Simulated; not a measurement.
# Ag2S4Fe2, PBE: a self-consistent calculation at fixed positions

Program: an electronic-structure code (development build), plane waves with its own PAW datasets. The cell is strained, with displaced atoms. It was generated, and needn't be a real material.

## Input

Lengths are in Å, energies in eV and positions fractional. Keys for the starting density, mixing and convergence are left out.

```yaml
crystal:
  lattice:
    - [3.3e-05, 5.635226, 0.003884]
    - [5.628253, 3.3e-05, 0.001593]
    - [2.812694, 2.814095, -5.118654]
  atoms:
    - { symbol: Ag, position: [0.941415, 0.021805, 0.016042] }
    - { symbol: Ag, position: [0.735822, 0.244348, 0.479926] }
    - { symbol: S, position: [0.354984, 0.434178, 0.735997] }
    - { symbol: S, position: [0.553923, 0.088158, 0.26166] }
    - { symbol: S, position: [0.866961, 0.809753, 0.757205] }
    - { symbol: S, position: [0.163935, 0.606126, 0.26013] }
    - { symbol: Fe, position: [0.542043, 0.508439, 0.02376] }
    - { symbol: Fe, position: [0.26925, 0.762398, 0.523662] }
kpoints:
  mp_grid: { grid: [4, 4, 4], shift: [0.0, 0.0, 0.0] }
magnetization:
  spin_polarized: false
scf:
  occupations: { method: fermi_dirac }
  lower_state_search: "off"
hamiltonian:
  pseudopotentials: { kind: paw }
  xc: pbe
basis:
  ecutwfc: 420
```

## Result

- Free energy: -27749.7066 eV per cell, -3468.7133 eV per atom (its zero depends on the PAW datasets)
- Energy extrapolated to zero smearing: -27749.5759 eV per cell
- Valence electrons: 94
- k-points at the start of the run: 36
- Spin: not polarised

Electrons near each atom are the smooth valence density's integral over a sphere (radii in Å: Ag 1.40, S 1.32, Fe 1.40). The spheres may overlap, only waves up to 11 Å⁻¹ are summed, and the values aren't ionic charges.

| Atom | Electrons |
|---|---|
| Ag 1 | 18.10 |
| Ag 2 | 17.99 |
| S 3 | 5.48 |
| S 4 | 5.91 |
| S 5 | 5.62 |
| S 6 | 5.25 |
| Fe 7 | 16.02 |
| Fe 8 | 16.54 |

Long-wave Fourier components of the smooth valence density, as its integral over the cell times exp(-iG·r), in electrons:

| h k l | d, Å | Re | Im |
|---|---|---|---|
| 0 0 1 | 5.121 | -0.78 | -3.71 |
| 1 0 0 | 4.940 | -3.16 | 9.06 |
| 1 0 1 | 4.934 | 8.31 | 10.2 |
| 0 1 0 | 4.934 | 1.50 | -0.89 |
| 0 1 1 | 4.931 | -5.22 | -1.01 |
| 1 1 1 | 3.982 | -0.66 | -2.68 |
| 1 -1 0 | 3.982 | -2.50 | 5.26 |
| 1 1 0 | 3.146 | 46.2 | 8.73 |
| 1 -1 -1 | 3.145 | 47.2 | -3.59 |
| 1 -1 1 | 3.143 | 47.5 | 11.3 |
| 1 1 2 | 3.142 | 46.5 | -17.7 |
| 1 0 -1 | 2.922 | 0.66 | 4.89 |
| 0 1 -1 | 2.920 | 4.44 | 1.42 |
| 0 1 2 | 2.918 | 9.54 | -2.66 |

This state isn't known to be the ground state.
